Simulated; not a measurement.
# Mg4, PBE: a self-consistent calculation at fixed positions

Program: an electronic-structure code (development build), plane waves with its own PAW datasets. The cell is strained, with displaced atoms. It was generated, and needn't be a real material.

## Input

Lengths are in Å, energies in eV and positions fractional. Keys for the starting density, mixing and convergence are left out.

```yaml
crystal:
  lattice:
    - [4.873616, 2.800789, -0.003352]
    - [-1.622518, 2.797289, -0.001883]
    - [1.624356, 2.794818, 5.271253]
  atoms:
    - { symbol: Mg, position: [0.043258, 0.399882, 0.240209] }
    - { symbol: Mg, position: [0.54096, 0.884376, 0.247584] }
    - { symbol: Mg, position: [0.458879, 0.121025, 0.748207] }
    - { symbol: Mg, position: [0.96515, 0.627858, 0.734239] }
kpoints:
  mp_grid: { grid: [4, 6, 4], shift: [0.5, 0.5, 0.5] }
magnetization:
  spin_polarized: false
scf:
  occupations: { method: fermi_dirac }
  lower_state_search: "off"
hamiltonian:
  pseudopotentials: { kind: paw }
  xc: pbe
basis:
  ecutwfc: 420
```

## Result

- Free energy: -7695.2183 eV per cell, -1923.8046 eV per atom (its zero depends on the PAW datasets)
- Energy extrapolated to zero smearing: -7695.1887 eV per cell
- Valence electrons: 40
- k-points at the start of the run: 48
- Spin: not polarised

Electrons near each atom are the smooth valence density's integral over a sphere (radii in Å: Mg 1.40). The spheres may overlap, only waves up to 11 Å⁻¹ are summed, and the values aren't ionic charges.

| Atom | Electrons |
|---|---|
| Mg 1 | 8.85 |
| Mg 2 | 8.84 |
| Mg 3 | 8.85 |
| Mg 4 | 8.85 |

Long-wave Fourier components of the smooth valence density, as its integral over the cell times exp(-iG·r), in electrons:

| h k l | d, Å | Re | Im |
|---|---|---|---|
| 0 0 1 | 5.274 | -0.29 | -0.03 |
| 1 0 0 | 4.963 | 0.05 | -0.45 |
| 1 0 1 | 4.958 | -0.13 | -0.18 |
| 0 1 0 | 3.093 | -0.22 | 0.76 |
| 0 1 1 | 3.091 | 0.52 | 0.03 |
| 1 0 -1 | 2.982 | -0.47 | -0.29 |
| 1 0 2 | 2.979 | 0.23 | -1.44 |
| 2 0 1 | 2.811 | -13.4 | -0.28 |
| 1 -1 0 | 2.808 | -15.2 | -0.60 |
| 1 1 1 | 2.798 | -12.4 | 0.22 |
| 0 0 2 | 2.637 | -26.4 | -2.47 |
| 2 0 0 | 2.482 | 22.5 | -0.59 |
| 2 0 2 | 2.479 | -22.3 | -1.50 |
| 1 -1 1 | 2.479 | 21.4 | 1.84 |

This state isn't known to be the ground state.
